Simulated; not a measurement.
# Zn8Ti4, PBE: a self-consistent calculation at fixed positions

Program: an electronic-structure code (development build), plane waves with its own PAW datasets. The system is an isolated atom, molecule or cluster in a periodic box.

## Input

Lengths are in Å, energies in eV and positions fractional. Keys for the starting density, mixing and convergence are left out.

```yaml
crystal:
  lattice:
    - [15.722396, 0.0, 0.0]
    - [0.0, 15.513235, 0.0]
    - [0.0, 0.0, 16.267175]
  atoms:
    - { symbol: Zn, position: [0.497986302, 0.500959452, 0.456359345] }
    - { symbol: Ti, position: [0.585429351, 0.384094649, 0.362018041] }
    - { symbol: Ti, position: [0.41329899, 0.616512199, 0.549694241] }
    - { symbol: Zn, position: [0.578424977, 0.555895673, 0.315934434] }
    - { symbol: Zn, position: [0.494315837, 0.668711221, 0.409983685] }
    - { symbol: Zn, position: [0.67311848, 0.506323443, 0.449921148] }
    - { symbol: Zn, position: [0.41235724, 0.381030161, 0.365893232] }
    - { symbol: Ti, position: [0.59189573, 0.451040434, 0.58788449] }
    - { symbol: Ti, position: [0.407762276, 0.550293264, 0.322946311] }
    - { symbol: Zn, position: [0.32688152, 0.497105444, 0.461194283] }
    - { symbol: Zn, position: [0.505129129, 0.56685828, 0.684065566] }
    - { symbol: Zn, position: [0.503530323, 0.331288779, 0.500511004] }
kpoints:
  mp_grid: { grid: [1, 1, 1], shift: [0.0, 0.0, 0.0] }
magnetization:
  spin_polarized: false
scf:
  occupations: { method: gaussian, width: 0.0151 }
  lower_state_search: "off"
hamiltonian:
  pseudopotentials: { kind: paw }
  xc: pbe
basis:
  ecutwfc: 420
```

## Result

- Free energy: -36532.8983 eV per cell, -3044.4082 eV per atom (its zero depends on the PAW datasets)
- Energy extrapolated to zero smearing: -36532.8900 eV per cell
- Valence electrons: 144
- k-points at the start of the run: 1
- Spin: not polarised

Electrons near each atom are the smooth valence density's integral over a sphere (radii in Å: Zn 1.40, Ti 1.40). The spheres may overlap, only waves up to 11 Å⁻¹ are summed, and the values aren't ionic charges.

| Atom | Electrons |
|---|---|
| Zn 1 | 11.46 |
| Ti 2 | 10.58 |
| Ti 3 | 10.56 |
| Zn 4 | 11.11 |
| Zn 5 | 11.08 |
| Zn 6 | 11.04 |
| Zn 7 | 11.11 |
| Ti 8 | 10.55 |
| Ti 9 | 10.63 |
| Zn 10 | 11.07 |
| Zn 11 | 10.99 |
| Zn 12 | 11.05 |

Long-wave Fourier components of the smooth valence density, as its integral over the cell times exp(-iG·r), in electrons:

| h k l | d, Å | Re | Im |
|---|---|---|---|
| 0 0 1 | 16.267 | -107 | -34.6 |
| 1 0 0 | 15.722 | -118 | -0.63 |
| 0 1 0 | 15.513 | -117 | 1.29 |
| 1 0 1 | 11.305 | 84.6 | 28.0 |
| 1 0 -1 | 11.305 | 88.7 | -25.1 |
| 0 1 1 | 11.227 | 82.1 | 29.3 |
| 0 1 -1 | 11.227 | 90.3 | -25.1 |
| 1 1 0 | 11.043 | 99.3 | -2.54 |
| 1 -1 0 | 11.043 | 88.9 | 0.99 |
| 1 1 1 | 9.136 | -67.1 | -19.7 |
| 1 1 -1 | 9.136 | -77.5 | 16.0 |
| 1 -1 1 | 9.136 | -63.9 | -20.7 |
| 1 -1 -1 | 9.136 | -61.2 | 23.8 |
| 0 0 2 | 8.134 | 34.2 | 42.8 |

This state isn't known to be the ground state.
